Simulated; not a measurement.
# Ag12Sc3, PBE: a self-consistent calculation at fixed positions

Program: an electronic-structure code (development build), plane waves with its own PAW datasets. The cell is a slab in vacuum. It was generated, and needn't be a real material.

## Input

Lengths are in Å, energies in eV and positions fractional. Keys for the starting density, mixing and convergence are left out.

```yaml
crystal:
  lattice:
    - [3.992986, 0.0, 0.0]
    - [1.97388, -4.561239, 0.0]
    - [0.0, 0.0, 24.912151]
  atoms:
    - { symbol: Ag, position: [0.166368, 0.549643, 0.124672] }
    - { symbol: Ag, position: [0.639112, 0.619943, 0.304862] }
    - { symbol: Ag, position: [0.244508, 0.520959, 0.484918] }
    - { symbol: Ag, position: [0.533844, 0.763841, 0.049908] }
    - { symbol: Ag, position: [0.070557, 0.762023, 0.228176] }
    - { symbol: Ag, position: [0.450045, 0.817898, 0.422767] }
    - { symbol: Ag, position: [0.190108, 0.428214, 0.011041] }
    - { symbol: Ag, position: [0.802464, 0.358524, 0.196919] }
    - { symbol: Ag, position: [0.226024, 0.369302, 0.378] }
    - { symbol: Ag, position: [0.840089, 0.156582, 0.076527] }
    - { symbol: Ag, position: [0.33569, 0.221446, 0.263648] }
    - { symbol: Ag, position: [0.782937, 0.22362, 0.446725] }
    - { symbol: Sc, position: [0.428934, 0.984876, 0.164377] }
    - { symbol: Sc, position: [0.946939, 0.008967, 0.336604] }
    - { symbol: Sc, position: [0.361708, 0.97672, 0.516041] }
kpoints:
  mp_grid: { grid: [5, 4, 1], shift: [0.5, 0.5, 0.0] }
magnetization:
  spin_polarized: false
scf:
  occupations: { method: fermi_dirac }
  lower_state_search: "off"
hamiltonian:
  pseudopotentials: { kind: paw }
  xc: pbe
basis:
  ecutwfc: 420
```

## Result

- Free energy: -97490.3726 eV per cell, -6499.3582 eV per atom (its zero depends on the PAW datasets)
- Energy extrapolated to zero smearing: -97490.2620 eV per cell
- Valence electrons: 261
- k-points at the start of the run: 10
- Spin: not polarised

Electrons near each atom are the smooth valence density's integral over a sphere (radii in Å: Ag 1.40, Sc 1.40). The spheres may overlap, only waves up to 11 Å⁻¹ are summed, and the values aren't ionic charges.

| Atom | Electrons |
|---|---|
| Ag 1 | 18.20 |
| Ag 2 | 18.22 |
| Ag 3 | 18.47 |
| Ag 4 | 18.12 |
| Ag 5 | 18.32 |
| Ag 6 | 18.36 |
| Ag 7 | 18.00 |
| Ag 8 | 18.34 |
| Ag 9 | 18.27 |
| Ag 10 | 18.10 |
| Ag 11 | 18.34 |
| Ag 12 | 18.49 |
| Sc 13 | 9.69 |
| Sc 14 | 9.63 |
| Sc 15 | 9.61 |

Long-wave Fourier components of the smooth valence density, as its integral over the cell times exp(-iG·r), in electrons:

| h k l | d, Å | Re | Im |
|---|---|---|---|
| 0 0 1 | 24.912 | -10.1 | -150 |
| 0 0 2 | 12.456 | 23.4 | -1.90 |
| 0 0 3 | 8.304 | -11.1 | -45.5 |
| 0 0 4 | 6.228 | 31.5 | 2.57 |
| 0 0 5 | 4.982 | -0.22 | -48.5 |
| 0 1 0 | 4.561 | -28.9 | -9.83 |
| 0 1 1 | 4.487 | -13.7 | 18.1 |
| 0 1 -1 | 4.487 | -2.42 | -11.3 |
| 0 1 2 | 4.283 | -0.04 | -1.57 |
| 0 1 -2 | 4.283 | -9.95 | -1.52 |
| 0 0 6 | 4.152 | -3.21 | -7.87 |
| 0 1 3 | 3.998 | -8.03 | 2.79 |
| 0 1 -3 | 3.998 | -0.71 | -0.03 |
| 0 1 4 | 3.680 | 1.74 | -2.99 |

This state isn't known to be the ground state.
